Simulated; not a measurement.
# P4Eu3Au4, r2SCAN +U: a self-consistent calculation at fixed positions

Program: an electronic-structure code (development build), plane waves with its own PAW datasets. The cell is a crystal's, with a point defect. It was generated, and needn't be a real material.

## Input

Lengths are in Å, energies in eV and positions fractional. Keys for the starting density, mixing and convergence are left out.

```yaml
crystal:
  lattice:
    - [6.368256, 3.724178, 0.201123]
    - [-2.146522, 3.765348, -0.176904]
    - [4.619289, -0.202756, 8.481995]
  atoms:
    - { symbol: P, position: [0.050169, 0.630959, 0.266734] }
    - { symbol: P, position: [0.567435, 0.107964, 0.252532] }
    - { symbol: P, position: [0.431318, 0.887266, 0.777624] }
    - { symbol: P, position: [0.954902, 0.380083, 0.75475] }
    - { symbol: Eu, position: [0.001407, 0.982081, 0.999255] }
    - { symbol: Eu, position: [0.509579, 0.506932, 0.979466] }
    - { symbol: Eu, position: [0.729148, 0.263969, 0.494913] }
    - { symbol: Au, position: [0.28656, 0.394441, 0.762559] }
    - { symbol: Au, position: [0.792248, 0.871491, 0.761195] }
    - { symbol: Au, position: [0.238885, 0.120655, 0.240211] }
    - { symbol: Au, position: [0.722437, 0.592094, 0.23047] }
kpoints:
  mp_grid: { grid: [3, 5, 2], shift: [0.5, 0.5, 0.0] }
magnetization:
  spin_polarized: false
scf:
  occupations: { method: fermi_dirac }
hamiltonian:
  pseudopotentials: { kind: paw }
  xc: r2scan
  hubbard:
    projectors: all-electron-ortho-atomic
    sites: [{ species: Eu, l: f, u: 7.58, j: 0.99 }]
basis:
  ecutwfc: 500
```

## Result

- Free energy: -82019.0410 eV per cell, -7456.2765 eV per atom (its zero depends on the PAW datasets)
- Energy extrapolated to zero smearing: -82018.9712 eV per cell
- Valence electrons: 147
- k-points at the start of the run: 16
- Spin: not polarised

Electrons near each atom are the smooth valence density's integral over a sphere (radii in Å: P 1.39, Eu 1.40, Au 1.40). The spheres may overlap, only waves up to 11 Å⁻¹ are summed, and the values aren't ionic charges.

| Atom | Electrons |
|---|---|
| P 1 | 4.49 |
| P 2 | 4.69 |
| P 3 | 4.68 |
| P 4 | 4.61 |
| Eu 5 | 14.54 |
| Eu 6 | 14.53 |
| Eu 7 | 14.44 |
| Au 8 | 18.07 |
| Au 9 | 18.02 |
| Au 10 | 17.94 |
| Au 11 | 18.06 |

Eigenvalues of the Hubbard occupation matrices (for one spin):

- Eu 5 4f: 0.00 0.01 0.01 0.01 1.00 1.00 1.00
- Eu 6 4f: 0.00 0.01 0.01 0.01 1.00 1.00 1.00
- Eu 7 4f: 0.00 0.01 0.01 0.02 1.00 1.00 1.00

Long-wave Fourier components of the smooth valence density, as its integral over the cell times exp(-iG·r), in electrons:

| h k l | d, Å | Re | Im |
|---|---|---|---|
| 0 0 1 | 8.263 | 21.5 | 1.54 |
| 1 0 1 | 6.871 | 2.04 | -12.3 |
| 1 0 0 | 6.597 | -2.64 | 14.6 |
| 1 0 2 | 4.533 | 0.99 | 10.5 |
| 1 0 -1 | 4.301 | -0.05 | -11.3 |
| 0 1 -1 | 4.269 | 4.31 | 16.0 |
| 0 0 2 | 4.131 | -33.3 | 4.88 |
| 0 1 0 | 4.101 | -3.74 | -10.1 |
| 1 1 0 | 3.752 | 1.68 | 1.55 |
| 1 -1 1 | 3.705 | -1.96 | 5.65 |
| 2 0 1 | 3.684 | 2.52 | 6.42 |
| 0 1 -2 | 3.545 | 1.22 | -7.14 |
| 1 -1 2 | 3.512 | -26.3 | 0.63 |
| 1 1 -1 | 3.474 | 44.9 | -3.73 |

This state isn't known to be the ground state.
